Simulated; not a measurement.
# CuZn17O18, r2SCAN +U: a self-consistent calculation at fixed positions

Program: an electronic-structure code (development build), plane waves with its own PAW datasets. The cell is a crystal's, with a point defect. It was generated, and needn't be a real material.

## Input

Lengths are in Å, energies in eV and positions fractional. Keys for the starting density, mixing and convergence are left out.

```yaml
crystal:
  lattice:
    - [9.84139511, 0.0, 0.0]
    - [-4.92069756, 8.52289818, 0.0]
    - [0.0, 0.0, 5.29795104]
  atoms:
    - { symbol: Cu, position: [0.111111111, 0.888888889, 0.0], spin: 0.7 }
    - { symbol: Zn, position: [0.111111111, 0.222222222, 0.0] }
    - { symbol: Zn, position: [0.111111111, 0.555555556, 0.0] }
    - { symbol: Zn, position: [0.444444444, 0.888888889, 0.0] }
    - { symbol: Zn, position: [0.444444444, 0.222222222, 0.0] }
    - { symbol: Zn, position: [0.444444444, 0.555555556, 0.0] }
    - { symbol: Zn, position: [0.777777778, 0.888888889, 0.0] }
    - { symbol: Zn, position: [0.777777778, 0.222222222, 0.0] }
    - { symbol: Zn, position: [0.777777778, 0.555555556, 0.0] }
    - { symbol: Zn, position: [0.222222222, 0.777777778, 0.5] }
    - { symbol: Zn, position: [0.222222222, 0.111111111, 0.5] }
    - { symbol: Zn, position: [0.222222222, 0.444444444, 0.5] }
    - { symbol: Zn, position: [0.555555556, 0.777777778, 0.5] }
    - { symbol: Zn, position: [0.555555556, 0.111111111, 0.5] }
    - { symbol: Zn, position: [0.555555556, 0.444444444, 0.5] }
    - { symbol: Zn, position: [0.888888889, 0.777777778, 0.5] }
    - { symbol: Zn, position: [0.888888889, 0.111111111, 0.5] }
    - { symbol: Zn, position: [0.888888889, 0.444444444, 0.5] }
    - { symbol: O, position: [0.111111111, 0.888888889, 0.379] }
    - { symbol: O, position: [0.111111111, 0.222222222, 0.379] }
    - { symbol: O, position: [0.111111111, 0.555555556, 0.379] }
    - { symbol: O, position: [0.444444444, 0.888888889, 0.379] }
    - { symbol: O, position: [0.444444444, 0.222222222, 0.379] }
    - { symbol: O, position: [0.444444444, 0.555555556, 0.379] }
    - { symbol: O, position: [0.777777778, 0.888888889, 0.379] }
    - { symbol: O, position: [0.777777778, 0.222222222, 0.379] }
    - { symbol: O, position: [0.777777778, 0.555555556, 0.379] }
    - { symbol: O, position: [0.222222222, 0.777777778, 0.879] }
    - { symbol: O, position: [0.222222222, 0.111111111, 0.879] }
    - { symbol: O, position: [0.222222222, 0.444444444, 0.879] }
    - { symbol: O, position: [0.555555556, 0.777777778, 0.879] }
    - { symbol: O, position: [0.555555556, 0.111111111, 0.879] }
    - { symbol: O, position: [0.555555556, 0.444444444, 0.879] }
    - { symbol: O, position: [0.888888889, 0.777777778, 0.879] }
    - { symbol: O, position: [0.888888889, 0.111111111, 0.879] }
    - { symbol: O, position: [0.888888889, 0.444444444, 0.879] }
  symmetry: { detect: false, time_reversal: true }
kpoints:
  mp_grid: { grid: [2, 2, 4], shift: [0.0, 0.0, 0.5] }
magnetization:
  spin_polarized: true
scf:
  occupations: { method: fermi_dirac }
hamiltonian:
  pseudopotentials: { kind: paw }
  xc: r2scan
  hubbard:
    projectors: all-electron-ortho-atomic
    sites: [{ species: Cu, l: d, u_eff: 3.1 }]
basis:
  ecutwfc: 500
```

## Result

- Free energy: -73410.7850 eV per cell, -2039.1885 eV per atom (its zero depends on the PAW datasets)
- Energy extrapolated to zero smearing: -73410.7833 eV per cell
- Valence electrons: 331
- k-points at the start of the run: 8
- Spin: collinear

Electrons near each atom are the smooth valence density's integral over a sphere (radii in Å: Cu 1.40, Zn 1.40, O 0.95). The spheres may overlap, only waves up to 11 Å⁻¹ are summed, and the values aren't ionic charges. The spin moments are the program's own, from other spheres that don't overlap.

| Atom | Electrons | Spin moment, μB |
|---|---|---|
| Cu 1 | 18.66 | 0.73 |
| Zn 2 | 11.64 | 0.00 |
| Zn 3 | 11.64 | 0.00 |
| Zn 4 | 11.64 | 0.00 |
| Zn 5 | 11.64 | 0.00 |
| Zn 6 | 11.64 | 0.00 |
| Zn 7 | 11.64 | 0.00 |
| Zn 8 | 11.64 | 0.00 |
| Zn 9 | 11.64 | 0.00 |
| Zn 10 | 11.64 | 0.00 |
| Zn 11 | 11.64 | 0.00 |
| Zn 12 | 11.64 | 0.00 |
| Zn 13 | 11.64 | 0.00 |
| Zn 14 | 11.64 | 0.00 |
| Zn 15 | 11.64 | 0.00 |
| Zn 16 | 11.64 | 0.00 |
| Zn 17 | 11.64 | 0.00 |
| Zn 18 | 11.64 | 0.00 |
| O 19 | 5.72 | 0.03 |
| O 20 | 5.72 | 0.00 |
| O 21 | 5.72 | 0.00 |
| O 22 | 5.72 | 0.00 |
| O 23 | 5.72 | 0.00 |
| O 24 | 5.72 | 0.00 |
| O 25 | 5.72 | 0.00 |
| O 26 | 5.72 | 0.00 |
| O 27 | 5.72 | 0.00 |
| O 28 | 5.72 | 0.03 |
| O 29 | 5.72 | 0.03 |
| O 30 | 5.72 | 0.00 |
| O 31 | 5.72 | 0.01 |
| O 32 | 5.72 | 0.00 |
| O 33 | 5.72 | 0.01 |
| O 34 | 5.71 | 0.10 |
| O 35 | 5.72 | 0.00 |
| O 36 | 5.72 | 0.00 |

Eigenvalues of the Hubbard occupation matrices (spin up; spin down):

- Cu 1 3d: 0.99 0.99 0.99 1.00 1.00; 0.27 0.99 0.99 1.00 1.00

Long-wave Fourier components of the smooth valence density, as its integral over the cell times exp(-iG·r), in electrons:

| h k l | d, Å | Re | Im |
|---|---|---|---|
| 0 1 0 | 8.523 | 5.27 | 4.41 |
| 1 -1 0 | 8.523 | 1.18 | -6.77 |
| 1 0 0 | 8.523 | 5.28 | -4.45 |
| 0 0 1 | 5.298 | 6.66 | -0.01 |
| 1 -2 0 | 4.921 | -3.30 | -5.72 |
| 1 1 0 | 4.921 | 6.66 | 0.00 |
| 2 -1 0 | 4.921 | -3.33 | -5.77 |
| 0 1 1 | 4.500 | 5.03 | 4.21 |
| 0 1 -1 | 4.500 | 5.00 | 4.19 |
| 1 -1 1 | 4.500 | 1.13 | -6.46 |
| 1 -1 -1 | 4.500 | 1.13 | -6.42 |
| 1 0 1 | 4.500 | 5.05 | -4.23 |
| 1 0 -1 | 4.500 | 5.00 | -4.21 |
| 0 2 0 | 4.261 | 1.13 | 6.39 |

This state isn't known to be the ground state.
